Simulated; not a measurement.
# O8B4Br2La2, r2SCAN: a self-consistent calculation at fixed positions

Program: an electronic-structure code (development build), plane waves with its own PAW datasets. The cell is a known structure type with other elements put in, then strained and with its atoms displaced. It was generated, and needn't be a real material.

## Input

Lengths are in Å, energies in eV and positions fractional. Keys for the starting density, mixing and convergence are left out.

```yaml
crystal:
  lattice:
    - [4.339341, 0.060122, -0.088615]
    - [2.173673, 6.463612, 0.141078]
    - [-0.041739, 1.413288, 8.302675]
  atoms:
    - { symbol: O, position: [0.530787, 0.622346, 0.187818] }
    - { symbol: O, position: [0.473666, 0.378768, 0.817081] }
    - { symbol: B, position: [0.434774, 0.448069, 0.189453] }
    - { symbol: B, position: [0.573482, 0.565757, 0.807767] }
    - { symbol: O, position: [0.640406, 0.239424, 0.208691] }
    - { symbol: O, position: [0.360143, 0.762773, 0.79468] }
    - { symbol: B, position: [0.83242, 0.650533, 0.148883] }
    - { symbol: B, position: [0.161239, 0.352015, 0.849162] }
    - { symbol: O, position: [0.096225, 0.465368, 0.177132] }
    - { symbol: O, position: [0.89996, 0.533288, 0.818932] }
    - { symbol: O, position: [0.838833, 0.84619, 0.080521] }
    - { symbol: O, position: [0.163696, 0.152948, 0.919207] }
    - { symbol: Br, position: [0.850307, 0.797268, 0.449042] }
    - { symbol: Br, position: [0.148143, 0.205164, 0.541177] }
    - { symbol: La, position: [0.203044, 0.030783, 0.221042] }
    - { symbol: La, position: [0.785842, 0.968174, 0.774707] }
kpoints:
  mp_grid: { grid: [5, 3, 2], shift: [0.0, 0.5, 0.0] }
magnetization:
  spin_polarized: false
scf:
  occupations: { method: fermi_dirac }
  lower_state_search: "off"
hamiltonian:
  pseudopotentials: { kind: paw }
  xc: r2scan
basis:
  ecutwfc: 500
```

## Result

- Free energy: -23314.4432 eV per cell, -1457.1527 eV per atom (its zero depends on the PAW datasets)
- Energy extrapolated to zero smearing: -23314.4432 eV per cell
- Valence electrons: 96
- k-points at the start of the run: 16
- Spin: not polarised

Electrons near each atom are the smooth valence density's integral over a sphere (radii in Å: O 0.95, B 1.15, Br 1.40, La 1.40). The spheres may overlap, only waves up to 11 Å⁻¹ are summed, and the values aren't ionic charges.

| Atom | Electrons |
|---|---|
| O 1 | 6.04 |
| O 2 | 5.95 |
| B 3 | 4.98 |
| B 4 | 5.18 |
| O 5 | 5.87 |
| O 6 | 5.92 |
| B 7 | 5.16 |
| B 8 | 5.09 |
| O 9 | 6.04 |
| O 10 | 6.12 |
| O 11 | 5.88 |
| O 12 | 5.87 |
| Br 13 | 6.19 |
| Br 14 | 6.18 |
| La 15 | 8.04 |
| La 16 | 8.01 |

Long-wave Fourier components of the smooth valence density, as its integral over the cell times exp(-iG·r), in electrons:

| h k l | d, Å | Re | Im |
|---|---|---|---|
| 0 0 1 | 8.256 | 18.8 | -0.34 |
| 0 1 0 | 6.310 | 0.67 | 0.18 |
| 0 1 1 | 5.569 | -5.42 | 0.10 |
| 0 1 -1 | 4.596 | -4.81 | 0.16 |
| 0 0 2 | 4.128 | -24.5 | 0.36 |
| 1 1 0 | 4.127 | -5.69 | -0.44 |
| 1 0 0 | 4.080 | 4.03 | 0.44 |
| 0 1 2 | 3.815 | 10.1 | -0.48 |
| 1 0 -1 | 3.792 | -2.41 | 0.31 |
| 1 1 1 | 3.751 | 0.91 | -0.56 |
| 1 1 -1 | 3.634 | -0.17 | 0.24 |
| 1 0 1 | 3.536 | -0.36 | -0.56 |
| 0 1 -2 | 3.180 | 5.97 | -0.36 |
| 0 2 1 | 3.162 | 0.23 | 0.35 |

This state isn't known to be the ground state.
